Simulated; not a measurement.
# H6OsMg2, PBE: a self-consistent calculation at fixed positions

Program: an electronic-structure code (development build), plane waves with its own PAW datasets. The cell is a known structure type with other elements put in, then strained and with its atoms displaced. It was generated, and needn't be a real material.

## Input

Lengths are in Å, energies in eV and positions fractional. Keys for the starting density, mixing and convergence are left out.

```yaml
crystal:
  lattice:
    - [-0.031942, 3.321136, 3.35771]
    - [3.146062, 0.093439, 3.232329]
    - [3.238193, 3.287887, 0.001308]
  atoms:
    - { symbol: H, position: [0.744967, 0.245837, 0.284928] }
    - { symbol: H, position: [0.28574, 0.717988, 0.228304] }
    - { symbol: H, position: [0.216669, 0.774428, 0.794469] }
    - { symbol: H, position: [0.79152, 0.232928, 0.741551] }
    - { symbol: H, position: [0.218848, 0.249243, 0.781583] }
    - { symbol: H, position: [0.76443, 0.770489, 0.259067] }
    - { symbol: Os, position: [0.013736, 0.039816, 0.966118] }
    - { symbol: Mg, position: [0.178545, 0.290747, 0.22674] }
    - { symbol: Mg, position: [0.75349, 0.70732, 0.740336] }
kpoints:
  mp_grid: { grid: [5, 5, 5], shift: [0.0, 0.5, 0.5] }
magnetization:
  spin_polarized: false
scf:
  occupations: { method: fermi_dirac }
  lower_state_search: "off"
hamiltonian:
  pseudopotentials: { kind: paw }
  xc: pbe
basis:
  ecutwfc: 420
```

## Result

- Free energy: -15326.7844 eV per cell, -1702.9760 eV per atom (its zero depends on the PAW datasets)
- Energy extrapolated to zero smearing: -15326.7844 eV per cell
- Valence electrons: 42
- k-points at the start of the run: 63
- Spin: not polarised

Electrons near each atom are the smooth valence density's integral over a sphere (radii in Å: H 0.66, Os 1.40, Mg 1.40). The spheres may overlap, only waves up to 11 Å⁻¹ are summed, and the values aren't ionic charges.

| Atom | Electrons |
|---|---|
| H 1 | 0.71 |
| H 2 | 0.69 |
| H 3 | 0.94 |
| H 4 | 0.88 |
| H 5 | 1.00 |
| H 6 | 0.73 |
| Os 7 | 16.34 |
| Mg 8 | 9.20 |
| Mg 9 | 9.21 |

Long-wave Fourier components of the smooth valence density, as its integral over the cell times exp(-iG·r), in electrons:

| h k l | d, Å | Re | Im |
|---|---|---|---|
| 1 0 0 | 3.827 | 15.3 | -0.20 |
| 0 0 1 | 3.778 | 11.8 | 2.46 |
| 1 1 1 | 3.778 | 11.4 | -1.53 |
| 0 1 0 | 3.637 | 6.71 | -2.81 |
| 1 1 0 | 3.291 | -3.47 | -6.74 |
| 1 0 1 | 3.256 | -2.10 | -3.17 |
| 0 1 1 | 3.206 | -2.92 | -1.39 |
| 2 1 1 | 2.361 | 16.0 | 5.16 |
| 1 0 -1 | 2.342 | 17.5 | -1.52 |
| 1 1 2 | 2.307 | 16.7 | 5.86 |
| 0 1 -1 | 2.270 | 16.2 | -3.91 |
| 1 -1 0 | 2.262 | 15.8 | 3.58 |
| 1 2 1 | 2.253 | 16.0 | 2.25 |
| 2 1 0 | 2.018 | 2.29 | -3.15 |

This state isn't known to be the ground state.
